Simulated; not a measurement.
# Zn2Ni4O8, PBE +U: a self-consistent calculation at fixed positions

Program: an electronic-structure code (development build), plane waves with its own PAW datasets. The cell is a known structure type with other elements put in, at an estimated volume. It was generated, and needn't be a real material.

## Input

Lengths are in Å, energies in eV and positions fractional. Keys for the starting density, mixing and convergence are left out.

```yaml
crystal:
  lattice:
    - [4.70981615, 0.0, 0.0]
    - [0.0, 8.36985443, 0.0]
    - [0.0, 0.0, 2.60080256]
  atoms:
    - { symbol: Zn, position: [0.0, 0.0, 0.0] }
    - { symbol: Zn, position: [0.5, 0.5, 0.0] }
    - { symbol: Ni, position: [0.0819, 0.3329, 0.5] }
    - { symbol: Ni, position: [0.9181, 0.6671, 0.5] }
    - { symbol: Ni, position: [0.5819, 0.1671, 0.5] }
    - { symbol: Ni, position: [0.4181, 0.8329, 0.5] }
    - { symbol: O, position: [0.2164, 0.0448, 0.5] }
    - { symbol: O, position: [0.7836, 0.9552, 0.5] }
    - { symbol: O, position: [0.7164, 0.4552, 0.5] }
    - { symbol: O, position: [0.2836, 0.5448, 0.5] }
    - { symbol: O, position: [0.3925, 0.3087, 0.0] }
    - { symbol: O, position: [0.6075, 0.6913, 0.0] }
    - { symbol: O, position: [0.8925, 0.1913, 0.0] }
    - { symbol: O, position: [0.1075, 0.8087, 0.0] }
kpoints:
  mp_grid: { grid: [4, 2, 7], shift: [0.5, 0.0, 0.0] }
magnetization:
  spin_polarized: true
scf:
  occupations: { method: gaussian, width: 0.1554 }
hamiltonian:
  pseudopotentials: { kind: paw }
  xc: pbe
  hubbard:
    projectors: all-electron-ortho-atomic
    sites: [{ species: Ni, l: d, u_eff: 1.56 }]
basis:
  ecutwfc: 420
```

## Result

- Free energy: -34507.1983 eV per cell, -2464.7999 eV per atom (its zero depends on the PAW datasets)
- Energy extrapolated to zero smearing: -34507.1297 eV per cell
- Valence electrons: 144
- k-points at the start of the run: 28 (the crystal's symmetry wasn't imposed)
- Spin: collinear
- Total spin moment of the cell: about 0.0 μB

Electrons near each atom are the smooth valence density's integral over a sphere (radii in Å: Zn 1.40, Ni 1.38, O 0.95). The spheres may overlap, only waves up to 11 Å⁻¹ are summed, and the values aren't ionic charges. The spin moments are the program's own, from other spheres that don't overlap.

| Atom | Electrons | Spin moment, μB |
|---|---|---|
| Zn 1 | 16.52 | 0.00 |
| Zn 2 | 16.52 | 0.00 |
| Ni 3 | 18.43 | -1.34 |
| Ni 4 | 18.43 | 1.34 |
| Ni 5 | 18.43 | 1.34 |
| Ni 6 | 18.43 | -1.34 |
| O 7 | 5.97 | -0.01 |
| O 8 | 5.97 | 0.01 |
| O 9 | 5.97 | 0.01 |
| O 10 | 5.97 | -0.01 |
| O 11 | 5.91 | -0.03 |
| O 12 | 5.91 | 0.03 |
| O 13 | 5.91 | 0.03 |
| O 14 | 5.91 | -0.03 |

Long-wave Fourier components of the smooth valence density, as its integral over the cell times exp(-iG·r), in electrons:

| h k l | d, Å | Re | Im |
|---|---|---|---|
| 0 2 0 | 4.185 | -9.26 | 0.00 |
| 1 1 0 | 4.105 | 2.73 | 0.00 |
| 1 -1 0 | 4.105 | 2.73 | 0.00 |
| 1 2 0 | 3.128 | 21.5 | 0.00 |
| 1 -2 0 | 3.128 | -21.5 | 0.00 |
| 0 0 1 | 2.601 | -34.9 | 0.00 |
| 1 3 0 | 2.400 | 47.8 | 0.00 |
| 1 -3 0 | 2.400 | 47.8 | 0.00 |
| 2 0 0 | 2.355 | 28.5 | 0.00 |
| 2 1 0 | 2.267 | -23.2 | 0.00 |
| 2 -1 0 | 2.267 | 23.2 | 0.00 |
| 0 2 1 | 2.209 | 14.6 | 0.00 |
| 0 2 -1 | 2.209 | 14.6 | 0.00 |
| 1 1 1 | 2.197 | 34.3 | 0.00 |

This state isn't known to be the ground state.
